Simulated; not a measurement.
# Na8O6Fe2, PBE: a self-consistent calculation at fixed positions

Program: an electronic-structure code (development build), plane waves with its own PAW datasets. The cell is a slab in vacuum. It was generated, and needn't be a real material.

## Input

Lengths are in Å, energies in eV and positions fractional. Keys for the starting density, mixing and convergence are left out.

```yaml
crystal:
  lattice:
    - [5.986165, 0.0, 0.0]
    - [-0.065017, -8.370204, 0.0]
    - [0.0, 0.0, 17.588416]
  atoms:
    - { symbol: Na, position: [0.702239, 0.459471, 0.089626] }
    - { symbol: Na, position: [0.397768, 0.971811, 0.095021] }
    - { symbol: O, position: [0.555067, 0.202565, 0.059146] }
    - { symbol: O, position: [0.576654, 0.704128, 0.05374] }
    - { symbol: Na, position: [0.192313, 0.598836, 0.034663] }
    - { symbol: Na, position: [0.915874, 0.084762, 0.041956] }
    - { symbol: Na, position: [0.847285, 0.783809, 0.142383] }
    - { symbol: Na, position: [0.267545, 0.29726, 0.136831] }
    - { symbol: O, position: [0.982395, 0.050525, 0.143726] }
    - { symbol: O, position: [0.137186, 0.555449, 0.14291] }
    - { symbol: Na, position: [0.382941, 0.668491, 0.187586] }
    - { symbol: Na, position: [0.735293, 0.170148, 0.187741] }
    - { symbol: O, position: [0.499747, 0.931742, 0.219431] }
    - { symbol: O, position: [0.619084, 0.43987, 0.225681] }
    - { symbol: Fe, position: [0.216467, 0.028273, 0.248901] }
    - { symbol: Fe, position: [0.944486, 0.499774, 0.240256] }
kpoints:
  mp_grid: { grid: [3, 2, 1], shift: [0.0, 0.0, 0.0] }
magnetization:
  spin_polarized: false
scf:
  occupations: { method: fermi_dirac }
  lower_state_search: "off"
hamiltonian:
  pseudopotentials: { kind: paw }
  xc: pbe
basis:
  ecutwfc: 420
```

## Result

- Free energy: -24247.7657 eV per cell, -1515.4854 eV per atom (its zero depends on the PAW datasets)
- Energy extrapolated to zero smearing: -24247.3060 eV per cell
- Valence electrons: 140
- k-points at the start of the run: 4
- Spin: not polarised

Electrons near each atom are the smooth valence density's integral over a sphere (radii in Å: Na 1.40, O 0.95, Fe 1.40). The spheres may overlap, only waves up to 11 Å⁻¹ are summed, and the values aren't ionic charges.

| Atom | Electrons |
|---|---|
| Na 1 | 8.39 |
| Na 2 | 8.42 |
| O 3 | 5.49 |
| O 4 | 5.45 |
| Na 5 | 8.50 |
| Na 6 | 8.72 |
| Na 7 | 8.34 |
| Na 8 | 8.37 |
| O 9 | 5.58 |
| O 10 | 5.60 |
| Na 11 | 8.70 |
| Na 12 | 8.64 |
| O 13 | 5.48 |
| O 14 | 5.44 |
| Fe 15 | 15.14 |
| Fe 16 | 15.17 |

Long-wave Fourier components of the smooth valence density, as its integral over the cell times exp(-iG·r), in electrons:

| h k l | d, Å | Re | Im |
|---|---|---|---|
| 0 0 1 | 17.588 | 71.9 | -101 |
| 0 0 2 | 8.794 | -28.5 | -77.8 |
| 0 1 0 | 8.370 | -0.45 | -2.12 |
| 0 1 1 | 7.558 | -3.32 | 0.33 |
| 0 1 -1 | 7.558 | 1.77 | 0.20 |
| 0 1 2 | 6.063 | -0.55 | 3.13 |
| 0 1 -2 | 6.063 | 0.41 | 1.80 |
| 1 0 0 | 5.986 | 2.73 | -3.40 |
| 0 0 3 | 5.863 | -33.1 | -4.94 |
| 1 0 1 | 5.667 | -7.75 | -2.51 |
| 1 0 -1 | 5.667 | 0.64 | 6.60 |
| 1 0 2 | 4.948 | -5.81 | 9.60 |
| 1 0 -2 | 4.948 | -10.8 | 2.19 |
| 1 -1 0 | 4.887 | -12.8 | -6.74 |

This state isn't known to be the ground state.
